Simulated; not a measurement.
# ThCl6Cs2, r2SCAN: a self-consistent calculation at fixed positions

Program: an electronic-structure code (development build), plane waves with its own PAW datasets. The cell is strained, with displaced atoms. It was generated, and needn't be a real material.

## Input

Lengths are in Å, energies in eV and positions fractional. Keys for the starting density, mixing and convergence are left out.

```yaml
crystal:
  lattice:
    - [7.612578, 0.335715, 0.058569]
    - [-3.515552, 6.180468, -0.050611]
    - [0.046446, -0.019528, 6.007791]
  atoms:
    - { symbol: Th, position: [0.00745, 0.026057, 0.002407] }
    - { symbol: Cl, position: [0.182716, 0.815378, 0.252868] }
    - { symbol: Cl, position: [0.186935, 0.358362, 0.267165] }
    - { symbol: Cl, position: [0.64443, 0.813718, 0.269972] }
    - { symbol: Cl, position: [0.838374, 0.192019, 0.723859] }
    - { symbol: Cl, position: [0.371152, 0.192272, 0.736383] }
    - { symbol: Cl, position: [0.815788, 0.639097, 0.726156] }
    - { symbol: Cs, position: [0.315702, 0.659076, 0.735951] }
    - { symbol: Cs, position: [0.684771, 0.348345, 0.25432] }
kpoints:
  mp_grid: { grid: [3, 3, 3], shift: [0.5, 0.0, 0.0] }
magnetization:
  spin_polarized: false
scf:
  occupations: { method: fermi_dirac }
  lower_state_search: "off"
hamiltonian:
  pseudopotentials: { kind: paw }
  xc: r2scan
total_charge: 1
basis:
  ecutwfc: 500
```

## Result

- Free energy: -31141.4037 eV per cell, -3460.1560 eV per atom (its zero depends on the PAW datasets)
- Energy extrapolated to zero smearing: -31141.2779 eV per cell
- Valence electrons: 71
- k-points at the start of the run: 14
- Spin: not polarised

Electrons near each atom are the smooth valence density's integral over a sphere (radii in Å: Th 1.40, Cl 1.28, Cs 1.40). The spheres may overlap, only waves up to 11 Å⁻¹ are summed, and the values aren't ionic charges.

| Atom | Electrons |
|---|---|
| Th 1 | 8.29 |
| Cl 2 | 6.13 |
| Cl 3 | 6.20 |
| Cl 4 | 6.11 |
| Cl 5 | 6.17 |
| Cl 6 | 6.12 |
| Cl 7 | 6.09 |
| Cs 8 | 6.67 |
| Cs 9 | 6.67 |

Long-wave Fourier components of the smooth valence density, as its integral over the cell times exp(-iG·r), in electrons:

| h k l | d, Å | Re | Im |
|---|---|---|---|
| 1 0 0 | 6.783 | 5.96 | -0.47 |
| 0 1 0 | 6.329 | 2.40 | -1.49 |
| 1 -1 0 | 6.265 | 4.75 | 0.90 |
| 0 0 1 | 6.007 | 3.77 | -0.24 |
| 1 0 1 | 4.520 | 5.49 | -0.93 |
| 1 0 -1 | 4.475 | 7.57 | -1.16 |
| 0 1 -1 | 4.374 | 4.26 | -0.63 |
| 1 -1 1 | 4.373 | 7.68 | -0.38 |
| 0 1 1 | 4.341 | 9.16 | -1.33 |
| 1 -1 -1 | 4.300 | 4.52 | 0.27 |
| 1 1 0 | 3.837 | 5.62 | -1.64 |
| 2 -1 0 | 3.794 | 5.39 | 2.03 |
| 1 -2 0 | 3.555 | 4.69 | 2.08 |
| 2 0 0 | 3.391 | -11.8 | 0.37 |

This state isn't known to be the ground state.
